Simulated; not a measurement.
# Au4Se16Cu4, a composed functional: a self-consistent calculation at fixed positions

Program: an electronic-structure code (development build), plane waves with its own PAW datasets. The cell is strained, with displaced atoms. It was generated, and needn't be a real material.

## Input

Lengths are in Å, energies in eV and positions fractional. Keys for the starting density, mixing and convergence are left out.

```yaml
crystal:
  lattice:
    - [8.474935, -0.212291, -0.014797]
    - [-0.183063, 7.289922, 0.076244]
    - [3.761948, -0.011802, 7.778621]
  atoms:
    - { symbol: Au, position: [0.249354, 0.992728, 0.000857] }
    - { symbol: Au, position: [0.730172, 0.999722, 0.009855] }
    - { symbol: Au, position: [0.260606, 0.518955, 0.990242] }
    - { symbol: Au, position: [0.769724, 0.496738, 0.985209] }
    - { symbol: Se, position: [0.219541, 0.252498, 0.636188] }
    - { symbol: Se, position: [0.717423, 0.236774, 0.624135] }
    - { symbol: Se, position: [0.292411, 0.742316, 0.349551] }
    - { symbol: Se, position: [0.779398, 0.761589, 0.377862] }
    - { symbol: Se, position: [0.342177, 0.025794, 0.709637] }
    - { symbol: Se, position: [0.859184, 0.040479, 0.700255] }
    - { symbol: Se, position: [0.110508, 0.50911, 0.291972] }
    - { symbol: Se, position: [0.632482, 0.469306, 0.298329] }
    - { symbol: Se, position: [0.122618, 0.971321, 0.343791] }
    - { symbol: Se, position: [0.623532, 0.014039, 0.311483] }
    - { symbol: Se, position: [0.344625, 0.494864, 0.707009] }
    - { symbol: Se, position: [0.892993, 0.493598, 0.677132] }
    - { symbol: Cu, position: [0.320981, 0.265025, 0.339278], spin: 1.0 }
    - { symbol: Cu, position: [0.800388, 0.225676, 0.346216], spin: 1.0 }
    - { symbol: Cu, position: [0.190286, 0.739679, 0.665087], spin: 1.0 }
    - { symbol: Cu, position: [0.670327, 0.74184, 0.641978], spin: 1.0 }
    - { symbol: Se, position: [0.04925, 0.234351, 0.047904] }
    - { symbol: Se, position: [0.539541, 0.257057, 0.078131] }
    - { symbol: Se, position: [0.471947, 0.764974, 0.900438] }
    - { symbol: Se, position: [0.958205, 0.743221, 0.947206] }
kpoints:
  mp_grid: { grid: [3, 3, 3], shift: [0.0, 0.5, 0.0] }
magnetization:
  spin_polarized: true
scf:
  occupations: { method: fermi_dirac, width: 0.0182 }
hamiltonian:
  pseudopotentials: { kind: paw }
  xc: { exchange: r2scan, correlation: pbesol }
basis:
  ecutwfc: 500
```

## Result

- Free energy: -166994.6919 eV per cell, -6958.1122 eV per atom (its zero depends on the PAW datasets)
- Energy extrapolated to zero smearing: -166994.6919 eV per cell
- Valence electrons: 408
- k-points at the start of the run: 14
- Spin: collinear, with every site's spin moment under 0.01 μB

Electrons near each atom are the smooth valence density's integral over a sphere (radii in Å: Au 1.40, Se 1.40, Cu 1.40). The spheres may overlap, only waves up to 11 Å⁻¹ are summed, and the values aren't ionic charges.

| Atom | Electrons |
|---|---|
| Au 1 | 18.08 |
| Au 2 | 18.06 |
| Au 3 | 18.29 |
| Au 4 | 18.21 |
| Se 5 | 15.39 |
| Se 6 | 15.32 |
| Se 7 | 15.13 |
| Se 8 | 15.23 |
| Se 9 | 15.39 |
| Se 10 | 15.27 |
| Se 11 | 15.15 |
| Se 12 | 15.05 |
| Se 13 | 15.09 |
| Se 14 | 15.27 |
| Se 15 | 15.50 |
| Se 16 | 15.09 |
| Cu 17 | 18.66 |
| Cu 18 | 18.96 |
| Cu 19 | 18.62 |
| Cu 20 | 19.04 |
| Se 21 | 15.16 |
| Se 22 | 15.36 |
| Se 23 | 15.48 |
| Se 24 | 15.29 |

Long-wave Fourier components of the smooth valence density, as its integral over the cell times exp(-iG·r), in electrons:

| h k l | d, Å | Re | Im |
|---|---|---|---|
| 0 0 1 | 7.784 | 1.99 | 3.96 |
| 1 0 0 | 7.628 | -1.12 | -2.09 |
| 0 1 0 | 7.282 | 1.33 | -4.95 |
| 1 0 1 | 7.242 | 9.20 | -1.33 |
| 1 -1 0 | 5.416 | -12.9 | 3.92 |
| 0 1 1 | 5.374 | -35.5 | 0.36 |
| 0 1 -1 | 5.263 | 31.7 | 5.56 |
| 1 -1 1 | 5.219 | -13.8 | -0.92 |
| 1 1 0 | 5.130 | 3.23 | 9.77 |
| 1 1 1 | 5.054 | 12.3 | -8.42 |
| 1 0 -1 | 4.549 | -9.22 | -8.68 |
| 1 0 2 | 4.305 | 12.1 | 9.59 |
| 2 0 1 | 4.225 | -8.24 | -3.39 |
| 1 -1 -1 | 3.938 | 7.28 | -4.25 |

This state isn't known to be the ground state.
